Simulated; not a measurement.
# BaEu2Cu2Si2, PBE: a self-consistent calculation at fixed positions

Program: an electronic-structure code (development build), plane waves with its own PAW datasets. The cell is a known structure type with other elements put in, then strained and with its atoms displaced. It was generated, and needn't be a real material.

## Input

Lengths are in Å, energies in eV and positions fractional. Keys for the starting density, mixing and convergence are left out.

```yaml
crystal:
  lattice:
    - [2.516197, 4.366935, -0.004896]
    - [-2.512606, 4.364862, 0.000524]
    - [-2.524083, 1.449471, 9.54446]
  atoms:
    - { symbol: Ba, position: [0.975847, 0.028892, 0.014566] }
    - { symbol: Eu, position: [0.910635, 0.262781, 0.590995] }
    - { symbol: Eu, position: [0.175355, 0.698953, 0.400929] }
    - { symbol: Cu, position: [0.430943, 0.133515, 0.304599] }
    - { symbol: Cu, position: [0.574402, 0.841414, 0.702547] }
    - { symbol: Si, position: [0.781978, 0.470084, 0.276694] }
    - { symbol: Si, position: [0.256379, 0.529339, 0.732425] }
kpoints:
  mp_grid: { grid: [4, 4, 2], shift: [0.0, 0.5, 0.5] }
magnetization:
  spin_polarized: false
scf:
  occupations: { method: fermi_dirac }
  lower_state_search: "off"
hamiltonian:
  pseudopotentials: { kind: paw }
  xc: pbe
basis:
  ecutwfc: 420
```

## Result

- Free energy: -37992.2029 eV per cell, -5427.4576 eV per atom (its zero depends on the PAW datasets)
- Energy extrapolated to zero smearing: -37991.3762 eV per cell
- Valence electrons: 90
- k-points at the start of the run: 16
- Spin: not polarised

Electrons near each atom are the smooth valence density's integral over a sphere (radii in Å: Ba 1.40, Eu 1.40, Cu 1.40, Si 1.40). The spheres may overlap, only waves up to 11 Å⁻¹ are summed, and the values aren't ionic charges.

| Atom | Electrons |
|---|---|
| Ba 1 | 7.29 |
| Eu 2 | 14.76 |
| Eu 3 | 14.79 |
| Cu 4 | 18.21 |
| Cu 5 | 18.19 |
| Si 6 | 3.04 |
| Si 7 | 2.99 |

Long-wave Fourier components of the smooth valence density, as its integral over the cell times exp(-iG·r), in electrons:

| h k l | d, Å | Re | Im |
|---|---|---|---|
| 0 0 1 | 9.543 | -30.1 | -1.17 |
| 0 0 2 | 4.771 | -16.4 | 0.88 |
| 1 1 0 | 4.317 | -9.06 | -4.26 |
| 1 0 0 | 4.308 | -7.89 | -3.17 |
| 0 1 1 | 4.308 | -8.60 | -0.66 |
| 1 1 1 | 4.175 | 23.5 | 1.00 |
| 1 0 -1 | 4.173 | 20.5 | 2.84 |
| 0 1 0 | 4.166 | 16.1 | 0.02 |
| 1 1 -1 | 3.729 | -17.5 | 3.34 |
| 0 1 2 | 3.723 | -14.4 | -5.71 |
| 1 0 1 | 3.719 | -17.3 | 5.27 |
| 1 0 -2 | 3.472 | 9.88 | 4.80 |
| 1 1 2 | 3.470 | 7.00 | 0.40 |
| 0 1 -1 | 3.465 | 14.2 | 0.56 |

This state isn't known to be the ground state.
